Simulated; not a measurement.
# MgLiGeAu, PBE: a self-consistent calculation at fixed positions

Program: an electronic-structure code (development build), plane waves with its own PAW datasets. The cell is a known structure type with other elements put in, then strained and with its atoms displaced. It was generated, and needn't be a real material.

## Input

Lengths are in Å, energies in eV and positions fractional. Keys for the starting density, mixing and convergence are left out.

```yaml
crystal:
  lattice:
    - [-0.04589, 3.083672, 3.055145]
    - [3.074361, -0.01127, 3.020524]
    - [3.053236, 3.027927, 0.009855]
  atoms:
    - { symbol: Mg, position: [0.473328, 0.46678, 0.573692] }
    - { symbol: Li, position: [0.773068, 0.751438, 0.698671] }
    - { symbol: Ge, position: [0.98237, 0.022619, 0.996247] }
    - { symbol: Au, position: [0.250889, 0.230301, 0.215716] }
kpoints:
  mp_grid: { grid: [5, 5, 5], shift: [0.5, 0.5, 0.5] }
magnetization:
  spin_polarized: false
scf:
  occupations: { method: fermi_dirac }
  lower_state_search: "off"
hamiltonian:
  pseudopotentials: { kind: paw }
  xc: pbe
basis:
  ecutwfc: 420
```

## Result

- Free energy: -19573.0404 eV per cell, -4893.2601 eV per atom (its zero depends on the PAW datasets)
- Energy extrapolated to zero smearing: -19573.0290 eV per cell
- Valence electrons: 46
- k-points at the start of the run: 63
- Spin: not polarised

Electrons near each atom are the smooth valence density's integral over a sphere (radii in Å: Mg 1.40, Li 1.40, Ge 1.40, Au 1.40). The spheres may overlap, only waves up to 11 Å⁻¹ are summed, and the values aren't ionic charges.

| Atom | Electrons |
|---|---|
| Mg 1 | 9.49 |
| Li 2 | 3.09 |
| Ge 3 | 13.20 |
| Au 4 | 18.20 |

Long-wave Fourier components of the smooth valence density, as its integral over the cell times exp(-iG·r), in electrons:

| h k l | d, Å | Re | Im |
|---|---|---|---|
| 1 0 0 | 3.586 | 3.26 | -11.5 |
| 0 1 0 | 3.532 | 4.67 | -14.2 |
| 1 1 1 | 3.516 | -1.03 | 11.1 |
| 0 0 1 | 3.500 | 5.95 | -7.32 |
| 0 1 1 | 3.086 | 3.64 | -7.61 |
| 1 0 1 | 3.061 | 3.06 | -3.62 |
| 1 1 0 | 3.033 | 2.80 | 1.25 |
| 1 -1 0 | 2.197 | 23.2 | 0.43 |
| 1 0 -1 | 2.172 | 21.7 | 1.75 |
| 2 1 1 | 2.170 | 22.8 | 3.89 |
| 1 2 1 | 2.155 | 22.1 | 3.32 |
| 1 1 2 | 2.150 | 20.8 | 1.83 |
| 0 1 -1 | 2.139 | 21.3 | 1.24 |
| 1 -1 -1 | 1.874 | 3.19 | 3.83 |

This state isn't known to be the ground state.
